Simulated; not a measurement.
# Co4N2, a composed functional: a self-consistent calculation at fixed positions

Program: an electronic-structure code (development build), plane waves with its own PAW datasets. The cell is strained, with displaced atoms. It was generated, and needn't be a real material.

## Input

Lengths are in Å, energies in eV and positions fractional. Keys for the starting density, mixing and convergence are left out.

```yaml
crystal:
  lattice:
    - [2.855102, -0.012483, 0.013825]
    - [-0.020147, 4.707183, -0.018158]
    - [0.021047, -0.017128, 4.543309]
  atoms:
    - { symbol: Co, position: [0.9313, 0.369691, 0.252739] }
    - { symbol: Co, position: [0.50421, 0.181651, 0.772568] }
    - { symbol: Co, position: [0.976859, 0.648164, 0.687166] }
    - { symbol: Co, position: [0.522014, 0.812604, 0.25453] }
    - { symbol: "N", position: [0.994215, 0.06481, 0.011372] }
    - { symbol: "N", position: [0.528472, 0.426244, 0.454834] }
kpoints:
  mp_grid: { grid: [4, 3, 3], shift: [0, 0, 0] }
magnetization:
  spin_polarized: false
scf:
  occupations: { method: fermi_dirac }
hamiltonian:
  pseudopotentials: { kind: paw }
  xc:
    exchange: hjs_pbesol
    correlation: pbesol
    exx: { coeff: 0.268, omega: 0.292 }
basis:
  ecutwfc: 420
```

## Result

The hybrid ran on the mesh above. Its free energy and density were then corrected to a 6×4×4 mesh, by adding the change that a PBEsol run showed between the two meshes.

- Free energy: -21157.7400 eV per cell, -3526.2900 eV per atom (its zero depends on the PAW datasets)
- Valence electrons: 78
- k-points at the start of the run: 19
- Spin: not polarised

Electrons near each atom are the smooth valence density's integral over a sphere (radii in Å: Co 1.39, N 1.02). The spheres may overlap, only waves up to 11 Å⁻¹ are summed, and the values aren't ionic charges.

| Atom | Electrons |
|---|---|
| Co 1 | 18.70 |
| Co 2 | 17.47 |
| Co 3 | 16.83 |
| Co 4 | 16.74 |
| N 5 | 4.97 |
| N 6 | 5.55 |

Long-wave Fourier components of the smooth valence density, as its integral over the cell times exp(-iG·r), in electrons:

| h k l | d, Å | Re | Im |
|---|---|---|---|
| 0 1 0 | 4.707 | -7.01 | -2.20 |
| 0 0 1 | 4.543 | -4.09 | -2.71 |
| 0 1 -1 | 3.281 | 5.86 | -8.61 |
| 0 1 1 | 3.256 | 14.0 | -3.09 |
| 1 0 0 | 2.855 | -1.03 | 9.76 |
| 1 -1 0 | 2.450 | -18.9 | -5.36 |
| 1 1 0 | 2.432 | -16.3 | -2.30 |
| 1 0 1 | 2.428 | 4.05 | -0.47 |
| 1 0 -1 | 2.407 | -5.12 | -1.63 |
| 0 2 0 | 2.353 | -15.3 | 0.05 |
| 0 0 2 | 2.272 | -34.3 | -2.59 |
| 1 -1 1 | 2.168 | 32.8 | 6.60 |
| 1 1 1 | 2.148 | -31.7 | -5.57 |
| 1 -1 -1 | 2.146 | -28.8 | 1.69 |

This state isn't known to be the ground state.
